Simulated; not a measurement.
# Fe2O2, r2SCAN: a self-consistent calculation at fixed positions

Program: an electronic-structure code (development build), plane waves with its own PAW datasets. The cell is a known structure type with other elements put in, at an estimated volume. It was generated, and needn't be a real material.

## Input

Lengths are in Å, energies in eV and positions fractional. Keys for the starting density, mixing and convergence are left out.

```yaml
crystal:
  lattice:
    - [4.33993426, 2.16996713, 2.16996713]
    - [2.16996713, 4.33993426, 2.16996713]
    - [2.16996713, 2.16996713, 4.33993426]
  atoms:
    - { symbol: Fe, position: [0.0, 0.0, 0.0], spin: 4.0 }
    - { symbol: Fe, position: [0.5, 0.5, 0.5], spin: 4.0 }
    - { symbol: O, position: [0.25, 0.25, 0.25] }
    - { symbol: O, position: [0.75, 0.75, 0.75] }
kpoints:
  mp_grid: { grid: [7, 7, 7], shift: [0.5, 0.5, 0.5] }
magnetization:
  spin_polarized: true
scf:
  occupations: { method: gaussian, width: 0.0996 }
hamiltonian:
  pseudopotentials: { kind: paw }
  xc: r2scan
basis:
  ecutwfc: 500
```

## Result

- Free energy: -10108.5858 eV per cell, -2527.1465 eV per atom (its zero depends on the PAW datasets)
- Energy extrapolated to zero smearing: -10108.5808 eV per cell
- Valence electrons: 44
- k-points at the start of the run: 44
- Spin: collinear
- Total spin moment of the cell: about 8.0 μB

Electrons near each atom are the smooth valence density's integral over a sphere (radii in Å: Fe 1.40, O 0.95). The spheres may overlap, only waves up to 11 Å⁻¹ are summed, and the values aren't ionic charges. The spin moments are the program's own, from other spheres that don't overlap.

| Atom | Electrons | Spin moment, μB |
|---|---|---|
| Fe 1 | 15.36 | 3.53 |
| Fe 2 | 15.36 | 3.53 |
| O 3 | 5.75 | 0.28 |
| O 4 | 5.75 | 0.28 |

Long-wave Fourier components of the smooth valence density, as its integral over the cell times exp(-iG·r), in electrons:

| h k l | d, Å | Re | Im |
|---|---|---|---|
| 0 1 1 | 2.506 | 12.5 | 0.00 |
| 1 0 1 | 2.506 | 12.5 | 0.00 |
| 1 1 0 | 2.506 | 12.5 | 0.00 |
| 2 2 2 | 2.506 | 12.4 | 0.00 |
| 1 2 1 | 2.170 | 24.9 | 0.00 |
| 1 1 2 | 2.170 | 24.9 | 0.00 |
| 2 1 1 | 2.170 | 24.9 | 0.00 |
| 0 1 -1 | 1.534 | 16.3 | 0.00 |
| 1 0 -1 | 1.534 | 16.3 | 0.00 |
| 1 -1 0 | 1.534 | 16.3 | 0.00 |
| 2 3 3 | 1.534 | 16.1 | 0.00 |
| 3 2 3 | 1.534 | 16.1 | 0.00 |
| 3 3 2 | 1.534 | 16.1 | 0.00 |
| 0 0 2 | 1.308 | 7.26 | 0.00 |

This state isn't known to be the ground state.
